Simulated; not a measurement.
# IrSb2F6, r2SCAN: a self-consistent calculation at fixed positions

Program: an electronic-structure code (development build), plane waves with its own PAW datasets. The cell is a known structure type with other elements put in, at an estimated volume. It was generated, and needn't be a real material.

## Input

Lengths are in Å, energies in eV and positions fractional. Keys for the starting density, mixing and convergence are left out.

```yaml
crystal:
  lattice:
    - [2.814718, 4.875235, 0.0]
    - [-2.814718, 4.875235, 0.0]
    - [0.0, 0.0, 4.519066]
  symmetry: { detect: false, time_reversal: true }
  atoms:
    - { symbol: Ir, position: [0.0, 0.0, 0.5], spin: 1.0 }
    - { symbol: Sb, position: [0.6667, 0.6666, 0.20338] }
    - { symbol: Sb, position: [0.3333, 0.3334, 0.79662] }
    - { symbol: F, position: [0.15652, 0.15648, 0.2798] }
    - { symbol: F, position: [0.687, 0.15652, 0.2798] }
    - { symbol: F, position: [0.15648, 0.687, 0.2798] }
    - { symbol: F, position: [0.313, 0.84352, 0.7202] }
    - { symbol: F, position: [0.84352, 0.84348, 0.7202] }
    - { symbol: F, position: [0.84348, 0.313, 0.7202] }
kpoints:
  mp_grid: { grid: [4, 4, 4], shift: [0.0, 0.0, 0.5] }
magnetization:
  spin_polarized: true
  magnetic_field: -30.9
scf:
  occupations: { method: fermi_dirac }
  lower_state_search: standard
hamiltonian:
  pseudopotentials: { kind: paw }
  xc: r2scan
basis:
  ecutwfc: 500
```

## Result

- Free energy: -29796.4269 eV per cell, -3310.7141 eV per atom (its zero depends on the PAW datasets)
- Energy extrapolated to zero smearing: -29796.3403 eV per cell
- Valence electrons: 89
- k-points at the start of the run: 32
- Spin: collinear
- Total spin moment of the cell: about 0.0 μB

Electrons near each atom are the smooth valence density's integral over a sphere (radii in Å: Ir 1.40, Sb 1.40, F 0.96). The spheres may overlap, only waves up to 11 Å⁻¹ are summed, and the values aren't ionic charges. The spin moments are the program's own, from other spheres that don't overlap.

| Atom | Electrons | Spin moment, μB |
|---|---|---|
| Ir 1 | 18.08 | 0.00 |
| Sb 2 | 12.67 | -0.34 |
| Sb 3 | 12.67 | 0.33 |
| F 4 | 6.83 | 0.01 |
| F 5 | 6.83 | 0.01 |
| F 6 | 6.83 | 0.01 |
| F 7 | 6.83 | -0.01 |
| F 8 | 6.83 | -0.01 |
| F 9 | 6.83 | -0.01 |

Long-wave Fourier components of the smooth valence density, as its integral over the cell times exp(-iG·r), in electrons:

| h k l | d, Å | Re | Im |
|---|---|---|---|
| 1 1 0 | 4.875 | 11.0 | 0.00 |
| 0 1 0 | 4.875 | 10.9 | 0.00 |
| 1 0 0 | 4.875 | 11.0 | 0.00 |
| 0 0 1 | 4.519 | -13.4 | 0.00 |
| 1 1 1 | 3.314 | -22.2 | 0.00 |
| 1 1 -1 | 3.314 | -7.60 | 0.00 |
| 0 1 1 | 3.314 | -7.61 | 0.00 |
| 0 1 -1 | 3.314 | -22.2 | 0.00 |
| 1 0 1 | 3.314 | -7.60 | 0.00 |
| 1 0 -1 | 3.314 | -22.2 | 0.00 |
| 1 2 0 | 2.815 | 15.7 | -0.01 |
| 2 1 0 | 2.815 | 15.7 | 0.01 |
| 1 -1 0 | 2.815 | 15.7 | -0.01 |
| 2 2 0 | 2.438 | -13.4 | 0.00 |

This state isn't known to be the ground state.
